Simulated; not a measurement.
# Ta4Ni2, r2SCAN: a self-consistent calculation at fixed positions

Program: an electronic-structure code (development build), plane waves with its own PAW datasets. The cell matches entry 1524530 of the Crystallography Open Database, at 1.002 times its volume per atom.

## Input

Lengths are in Å, energies in eV and positions fractional. Keys for the starting density, mixing and convergence are left out.

```yaml
crystal:
  lattice:
    - [0.0, 0.0, 4.862889]
    - [3.100342, -3.100342, 2.431445]
    - [3.100342, 3.100342, -2.431445]
  atoms:
    - { symbol: Ta, position: [0.6588, 0.5, 0.8176] }
    - { symbol: Ta, position: [0.1588, 0.1824, 0.5] }
    - { symbol: Ta, position: [0.3412, 0.5, 0.1824] }
    - { symbol: Ta, position: [0.8412, 0.8176, 0.5] }
    - { symbol: Ni, position: [0.25, 0.0, 0.0] }
    - { symbol: Ni, position: [0.75, 0.0, 0.0] }
kpoints:
  mp_grid: { grid: [5, 4, 4], shift: [0.0, 0.0, 0.0] }
magnetization:
  spin_polarized: false
scf:
  occupations: { method: cold, width: 0.0259 }
  lower_state_search: "off"
hamiltonian:
  pseudopotentials: { kind: paw }
  xc: r2scan
basis:
  ecutwfc: 500
```

## Result

- Free energy: -51469.3420 eV per cell, -8578.2237 eV per atom (its zero depends on the PAW datasets)
- Energy extrapolated to zero smearing: -51469.3419 eV per cell
- Valence electrons: 88
- k-points at the start of the run: 27
- Spin: not polarised

Electrons near each atom are the smooth valence density's integral over a sphere (radii in Å: Ta 1.40, Ni 1.38). The spheres may overlap, only waves up to 11 Å⁻¹ are summed, and the values aren't ionic charges.

| Atom | Electrons |
|---|---|
| Ta 1 | 11.26 |
| Ta 2 | 11.26 |
| Ta 3 | 11.26 |
| Ta 4 | 11.26 |
| Ni 5 | 18.31 |
| Ni 6 | 18.31 |

Long-wave Fourier components of the smooth valence density, as its integral over the cell times exp(-iG·r), in electrons:

| h k l | d, Å | Re | Im |
|---|---|---|---|
| 0 0 1 | 4.385 | 20.4 | 0.00 |
| 0 1 0 | 4.385 | 20.4 | 0.00 |
| 0 1 1 | 3.100 | 16.5 | 0.00 |
| 0 1 -1 | 3.100 | 16.5 | 0.00 |
| 2 1 -1 | 2.431 | -4.79 | 0.00 |
| 1 0 -2 | 2.409 | 14.7 | 0.00 |
| 1 1 1 | 2.409 | 14.7 | 0.00 |
| 1 2 0 | 2.409 | -14.7 | 0.00 |
| 1 -1 -1 | 2.409 | -14.7 | 0.00 |
| 1 0 1 | 2.409 | -14.7 | 0.00 |
| 1 1 -2 | 2.409 | -14.7 | 0.00 |
| 1 2 -1 | 2.409 | 14.7 | 0.00 |
| 1 -1 0 | 2.409 | 14.7 | 0.00 |
| 0 0 2 | 2.192 | 25.2 | 0.00 |

This state isn't known to be the ground state.
